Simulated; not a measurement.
# PdCdCl6Y2, r2SCAN with spin-orbit coupling: a self-consistent calculation at fixed positions

Program: an electronic-structure code (development build), plane waves with its own PAW datasets. The cell is a known structure type with other elements put in, at an estimated volume. It was generated, and needn't be a real material.

## Input

Lengths are in Å, energies in eV and positions fractional. Keys for the starting density, mixing and convergence are left out.

```yaml
crystal:
  lattice:
    - [0.0, 7.055384, 0.0]
    - [7.055384, 0.0, 0.0]
    - [3.527692, 3.527692, -5.16148]
  atoms:
    - { symbol: Pd, position: [0.0, 0.0, 0.0] }
    - { symbol: Cd, position: [0.5, 0.5, 0.0] }
    - { symbol: Cl, position: [0.288, 0.288, 0.424] }
    - { symbol: Cl, position: [0.712, 0.712, 0.576] }
    - { symbol: "Y", position: [0.75, 0.25, 0.5] }
    - { symbol: "Y", position: [0.25, 0.75, 0.5] }
    - { symbol: Cl, position: [0.218, 0.218, 0.0] }
    - { symbol: Cl, position: [0.218, 0.782, 0.0] }
    - { symbol: Cl, position: [0.782, 0.782, 0.0] }
    - { symbol: Cl, position: [0.782, 0.218, 0.0] }
kpoints:
  mp_grid: { grid: [3, 3, 4], shift: [0.5, 0.5, 0.5] }
magnetization:
  noncollinear: true
  spin_orbit: true
scf:
  occupations: { method: fermi_dirac }
hamiltonian:
  pseudopotentials: { kind: paw_fr }
  xc: r2scan
basis:
  ecutwfc: 500
```

## Result

- Free energy: -29453.1491 eV per cell, -2945.3149 eV per atom (its zero depends on the PAW datasets)
- Energy extrapolated to zero smearing: -29452.9528 eV per cell
- Valence electrons: 102
- k-points at the start of the run: 12
- Spin: spinor wavefunctions, with every site's spin moment under 0.01 μB

Electrons near each atom are the smooth valence density's integral over a sphere (radii in Å: Pd 1.40, Cd 1.40, Cl 1.28, Y 1.40). The spheres may overlap, only waves up to 11 Å⁻¹ are summed, and the values aren't ionic charges.

| Atom | Electrons |
|---|---|
| Pd 1 | 18.04 |
| Cd 2 | 19.05 |
| Cl 3 | 6.34 |
| Cl 4 | 6.34 |
| Y 5 | 8.62 |
| Y 6 | 8.62 |
| Cl 7 | 6.38 |
| Cl 8 | 6.38 |
| Cl 9 | 6.38 |
| Cl 10 | 6.38 |

Long-wave Fourier components of the smooth valence density, as its integral over the cell times exp(-iG·r), in electrons:

| h k l | d, Å | Re | Im |
|---|---|---|---|
| 0 1 0 | 5.825 | 0.14 | 0.00 |
| 0 1 1 | 5.825 | 0.14 | 0.00 |
| 1 0 0 | 5.825 | 0.14 | 0.00 |
| 1 0 1 | 5.825 | 0.14 | 0.00 |
| 0 0 1 | 5.162 | 29.1 | 0.00 |
| 1 1 1 | 4.989 | 28.5 | 0.00 |
| 1 -1 0 | 4.989 | 28.5 | 0.00 |
| 1 1 0 | 3.587 | 33.2 | 0.00 |
| 1 -1 1 | 3.587 | 33.2 | 0.00 |
| 1 -1 -1 | 3.587 | 33.2 | 0.00 |
| 1 1 2 | 3.587 | 33.2 | 0.00 |
| 0 2 1 | 3.528 | 32.6 | 0.00 |
| 2 0 1 | 3.528 | 32.6 | 0.00 |
| 0 1 -1 | 3.093 | 5.95 | 0.00 |

A later search on this cell and these settings reached a state 58 meV per atom lower, so the state above isn't the ground state.
